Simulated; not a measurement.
# Sn2Ni2Co2, PBE: a self-consistent calculation at fixed positions

Program: an electronic-structure code (development build), plane waves with its own PAW datasets. The cell is disordered. It was generated, and needn't be a real material.

## Input

Lengths are in Å, energies in eV and positions fractional. Keys for the starting density, mixing and convergence are left out.

```yaml
crystal:
  lattice:
    - [4.399491, 0.553483, -0.025985]
    - [0.40225, 4.309154, 0.514841]
    - [1.025918, 0.049911, 4.21411]
  atoms:
    - { symbol: Sn, position: [0.436869, 0.148346, 0.247864] }
    - { symbol: Sn, position: [0.324457, 0.446328, 0.732305] }
    - { symbol: Ni, position: [0.657195, 0.714967, 0.923269] }
    - { symbol: Ni, position: [0.002625, 0.873269, 0.464646] }
    - { symbol: Co, position: [0.975, 0.073829, 0.941661] }
    - { symbol: Co, position: [0.83351, 0.429476, 0.369908] }
kpoints:
  mp_grid: { grid: [4, 4, 4], shift: [0.0, 0.0, 0.0] }
magnetization:
  spin_polarized: false
scf:
  occupations: { method: tetrahedron }
  lower_state_search: "off"
hamiltonian:
  pseudopotentials: { kind: paw }
  xc: pbe
basis:
  ecutwfc: 420
```

## Result

- Free energy: -33976.0113 eV per cell, -5662.6685 eV per atom (its zero depends on the PAW datasets)
- Valence electrons: 98
- k-points at the start of the run: 36
- Spin: not polarised

Electrons near each atom are the smooth valence density's integral over a sphere (radii in Å: Sn 1.40, Ni 1.38, Co 1.39). The spheres may overlap, only waves up to 11 Å⁻¹ are summed, and the values aren't ionic charges.

| Atom | Electrons |
|---|---|
| Sn 1 | 12.85 |
| Sn 2 | 12.85 |
| Ni 3 | 18.00 |
| Ni 4 | 18.20 |
| Co 5 | 17.11 |
| Co 6 | 17.06 |

Long-wave Fourier components of the smooth valence density, as its integral over the cell times exp(-iG·r), in electrons:

| h k l | d, Å | Re | Im |
|---|---|---|---|
| 1 0 0 | 4.239 | 14.4 | 14.3 |
| 0 1 0 | 4.234 | 3.75 | 1.80 |
| 0 0 1 | 4.198 | 1.23 | -1.65 |
| 1 0 1 | 3.347 | -6.36 | 2.99 |
| 1 1 0 | 3.323 | 5.42 | -4.20 |
| 0 1 1 | 3.149 | -2.53 | -2.96 |
| 1 1 1 | 2.981 | -11.2 | -7.25 |
| 0 1 -1 | 2.838 | 16.6 | 4.17 |
| 1 -1 0 | 2.749 | 24.6 | -6.75 |
| 1 0 -1 | 2.716 | -17.3 | 7.92 |
| 1 -1 1 | 2.373 | -5.56 | 41.1 |
| 1 1 -1 | 2.343 | -1.46 | -16.9 |
| 1 -1 -1 | 2.233 | 35.3 | 2.61 |
| 2 0 0 | 2.119 | 11.7 | 9.81 |

This state isn't known to be the ground state.
